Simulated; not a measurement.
# TmGa3, PBE +U: a self-consistent calculation at fixed positions

Program: an electronic-structure code (development build), plane waves with its own PAW datasets. The cell is strained, with displaced atoms. It was generated, and needn't be a real material.

## Input

Lengths are in Å, energies in eV and positions fractional. Keys for the starting density, mixing and convergence are left out.

```yaml
crystal:
  lattice:
    - [4.215343, 0.049124, 0.014609]
    - [0.049124, 4.241842, -0.028332]
    - [0.014609, -0.028332, 4.253337]
  atoms:
    - { symbol: Tm, position: [0.971883, 0.044034, 0.030892] }
    - { symbol: Ga, position: [0.041588, 0.520116, 0.532039] }
    - { symbol: Ga, position: [0.489874, 0.995643, 0.452638] }
    - { symbol: Ga, position: [0.427906, 0.512037, 0.973859] }
kpoints:
  mp_grid: { grid: [4, 4, 4], shift: [0.0, 0.5, 0.5] }
magnetization:
  spin_polarized: true
scf:
  occupations: { method: fermi_dirac }
hamiltonian:
  pseudopotentials: { kind: paw }
  xc: pbe
  hubbard:
    projectors: all-electron-ortho-atomic
    sites: [{ species: Tm, l: f, u_eff: 7.01 }]
basis:
  ecutwfc: 420
```

## Result

- Free energy: -24260.8932 eV per cell, -6065.2233 eV per atom (its zero depends on the PAW datasets)
- Energy extrapolated to zero smearing: -24260.8483 eV per cell
- Valence electrons: 62
- k-points at the start of the run: 32
- Spin: collinear
- Total spin moment of the cell: about 1.1 μB

Electrons near each atom are the smooth valence density's integral over a sphere (radii in Å: Tm 1.40, Ga 1.40). The spheres may overlap, only waves up to 11 Å⁻¹ are summed, and the values aren't ionic charges. The spin moments are the program's own, from other spheres that don't overlap.

| Atom | Electrons | Spin moment, μB |
|---|---|---|
| Tm 1 | 21.20 | 1.05 |
| Ga 2 | 12.09 | 0.00 |
| Ga 3 | 12.04 | 0.00 |
| Ga 4 | 12.09 | 0.00 |

Eigenvalues of the Hubbard occupation matrices (spin up; spin down):

- Tm 1 4f: 0.99 0.99 0.99 0.99 0.99 0.99 1.00; 0.00 0.97 0.98 0.98 0.99 0.99 0.99

Long-wave Fourier components of the smooth valence density, as its integral over the cell times exp(-iG·r), in electrons:

| h k l | d, Å | Re | Im |
|---|---|---|---|
| 0 0 1 | 4.253 | 8.24 | -2.88 |
| 0 1 0 | 4.241 | 7.44 | -2.68 |
| 1 0 0 | 4.214 | 8.49 | -4.75 |
| 1 1 0 | 3.025 | 6.79 | 4.39 |
| 0 1 -1 | 3.023 | 7.29 | 4.00 |
| 1 0 1 | 3.004 | 8.83 | 1.72 |
| 1 0 -1 | 2.983 | 5.79 | 1.55 |
| 0 1 1 | 2.983 | 5.03 | -13.8 |
| 1 -1 0 | 2.955 | 3.97 | 12.3 |
| 1 1 -1 | 2.470 | 37.5 | -0.14 |
| 1 1 1 | 2.460 | 34.3 | -1.29 |
| 1 -1 1 | 2.443 | 34.6 | 8.63 |
| 1 -1 -1 | 2.411 | 33.9 | 9.53 |
| 0 0 2 | 2.127 | 31.0 | -1.10 |

This state isn't known to be the ground state. An open f shell has many self-consistent states, and a run often ends in a higher one.
